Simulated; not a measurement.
# Ba2Co3O4Cl2, a composed functional: a self-consistent calculation at fixed positions

Program: an electronic-structure code (development build), plane waves with its own PAW datasets. The cell is a known structure type with other elements put in, at an estimated volume. It was generated, and needn't be a real material.

## Input

Lengths are in Å, energies in eV and positions fractional. Keys for the starting density, mixing and convergence are left out.

```yaml
crystal:
  lattice:
    - [0.0, 5.54649496, 0.0]
    - [5.54649496, 0.0, 0.0]
    - [2.77324799, 2.77324799, -6.9409103]
  atoms:
    - { symbol: Ba, position: [0.36, 0.36, 0.28] }
    - { symbol: Ba, position: [0.64, 0.64, 0.72] }
    - { symbol: Co, position: [0.5, 0.0, 0.0] }
    - { symbol: Co, position: [0.0, 0.5, 0.0] }
    - { symbol: Co, position: [0.0, 0.0, 0.0] }
    - { symbol: O, position: [0.25, 0.25, 0.0] }
    - { symbol: O, position: [0.25, 0.75, 0.0] }
    - { symbol: O, position: [0.75, 0.75, 0.0] }
    - { symbol: O, position: [0.75, 0.25, 0.0] }
    - { symbol: Cl, position: [0.75, 0.25, 0.5] }
    - { symbol: Cl, position: [0.25, 0.75, 0.5] }
kpoints:
  mp_grid: { grid: [4, 4, 3], shift: [0.0, 0.0, 0.0] }
magnetization:
  spin_polarized: false
scf:
  occupations: { method: methfessel_paxton, width: 0.1865 }
  lower_state_search: "off"
hamiltonian:
  pseudopotentials: { kind: paw }
  xc: { exchange: slater, correlation: none }
basis:
  ecutwfc: 420
```

## Result

- Free energy: -30442.5894 eV per cell, -2767.5081 eV per atom (its zero depends on the PAW datasets)
- Energy extrapolated to zero smearing: -30442.5864 eV per cell
- Valence electrons: 109
- k-points at the start of the run: 17
- Spin: not polarised

Electrons near each atom are the smooth valence density's integral over a sphere (radii in Å: Ba 1.40, Co 1.39, O 0.95, Cl 1.28). The spheres may overlap, only waves up to 11 Å⁻¹ are summed, and the values aren't ionic charges.

| Atom | Electrons |
|---|---|
| Ba 1 | 7.33 |
| Ba 2 | 7.33 |
| Co 3 | 16.96 |
| Co 4 | 16.96 |
| Co 5 | 16.96 |
| O 6 | 5.59 |
| O 7 | 5.59 |
| O 8 | 5.59 |
| O 9 | 5.59 |
| Cl 10 | 6.15 |
| Cl 11 | 6.15 |

Long-wave Fourier components of the smooth valence density, as its integral over the cell times exp(-iG·r), in electrons:

| h k l | d, Å | Re | Im |
|---|---|---|---|
| 0 0 1 | 6.941 | 55.1 | 0.00 |
| 0 1 0 | 5.151 | 6.69 | 0.00 |
| 0 1 1 | 5.151 | 6.69 | 0.00 |
| 1 0 0 | 5.151 | 6.69 | 0.00 |
| 1 0 1 | 5.151 | 6.69 | 0.00 |
| 1 -1 0 | 3.922 | -13.3 | 0.00 |
| 1 1 1 | 3.922 | -13.3 | 0.00 |
| 0 1 -1 | 3.553 | 21.2 | 0.00 |
| 1 0 -1 | 3.553 | 21.2 | 0.00 |
| 0 1 2 | 3.553 | 21.2 | 0.00 |
| 1 0 2 | 3.553 | 21.2 | 0.00 |
| 0 0 2 | 3.470 | 59.2 | 0.00 |
| 1 -1 1 | 3.415 | -6.54 | 0.00 |
| 1 -1 -1 | 3.415 | -6.54 | 0.00 |

This state isn't known to be the ground state.
